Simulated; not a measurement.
# La3Mg2TaAu3, r2SCAN: a self-consistent calculation at fixed positions

Program: an electronic-structure code (development build), plane waves with its own PAW datasets. The cell is a crystal's, with a point defect. It was generated, and needn't be a real material.

## Input

Lengths are in Å, energies in eV and positions fractional. Keys for the starting density, mixing and convergence are left out.

```yaml
crystal:
  lattice:
    - [8.041173, -0.076416, -0.064755]
    - [-4.086764, 6.896587, -0.05315]
    - [-0.035333, -0.053887, 4.470154]
  atoms:
    - { symbol: La, position: [0.577954, 0.007956, 0.989445] }
    - { symbol: La, position: [0.392429, 0.424079, 0.997655] }
    - { symbol: La, position: [0.028916, 0.617593, 0.027389] }
    - { symbol: Mg, position: [0.240097, 0.987493, 0.457781] }
    - { symbol: Ta, position: [0.796082, 0.786473, 0.499233] }
    - { symbol: Mg, position: [0.993401, 0.251005, 0.547219] }
    - { symbol: Au, position: [0.34516, 0.676714, 0.525773] }
    - { symbol: Au, position: [0.669307, 0.343288, 0.52581] }
    - { symbol: Au, position: [0.995839, 0.006614, 0.955613] }
kpoints:
  mp_grid: { grid: [3, 3, 4], shift: [0.0, 0.0, 0.0] }
magnetization:
  spin_polarized: false
scf:
  occupations: { method: tetrahedron }
  lower_state_search: "off"
hamiltonian:
  pseudopotentials: { kind: paw }
  xc: r2scan
basis:
  ecutwfc: 500
```

## Result

- Free energy: -72084.3176 eV per cell, -8009.3686 eV per atom (its zero depends on the PAW datasets)
- Valence electrons: 123
- k-points at the start of the run: 19
- Spin: not polarised

Electrons near each atom are the smooth valence density's integral over a sphere (radii in Å: La 1.40, Mg 1.40, Ta 1.40, Au 1.40). The spheres may overlap, only waves up to 11 Å⁻¹ are summed, and the values aren't ionic charges.

| Atom | Electrons |
|---|---|
| La 1 | 8.12 |
| La 2 | 8.12 |
| La 3 | 8.15 |
| Mg 4 | 8.93 |
| Ta 5 | 10.86 |
| Mg 6 | 8.91 |
| Au 7 | 17.90 |
| Au 8 | 17.82 |
| Au 9 | 17.97 |

Long-wave Fourier components of the smooth valence density, as its integral over the cell times exp(-iG·r), in electrons:

| h k l | d, Å | Re | Im |
|---|---|---|---|
| 1 -1 0 | 6.995 | 4.66 | 1.01 |
| 1 0 0 | 6.877 | 6.16 | 0.35 |
| 0 1 0 | 6.856 | 6.15 | 4.36 |
| 0 0 1 | 4.469 | -21.0 | 8.73 |
| 2 -1 0 | 4.020 | 31.7 | 4.67 |
| 1 -2 0 | 4.007 | 26.1 | -3.37 |
| 1 1 0 | 3.941 | 30.6 | -1.96 |
| 1 0 -1 | 3.793 | 16.4 | -5.08 |
| 0 1 -1 | 3.787 | 11.1 | -2.10 |
| 1 -1 -1 | 3.768 | 19.9 | 0.19 |
| 1 -1 1 | 3.763 | 9.44 | 4.43 |
| 1 0 1 | 3.703 | 11.0 | -0.31 |
| 0 1 1 | 3.702 | 17.4 | -1.09 |
| 2 -2 0 | 3.497 | 0.95 | 2.48 |

This state isn't known to be the ground state.
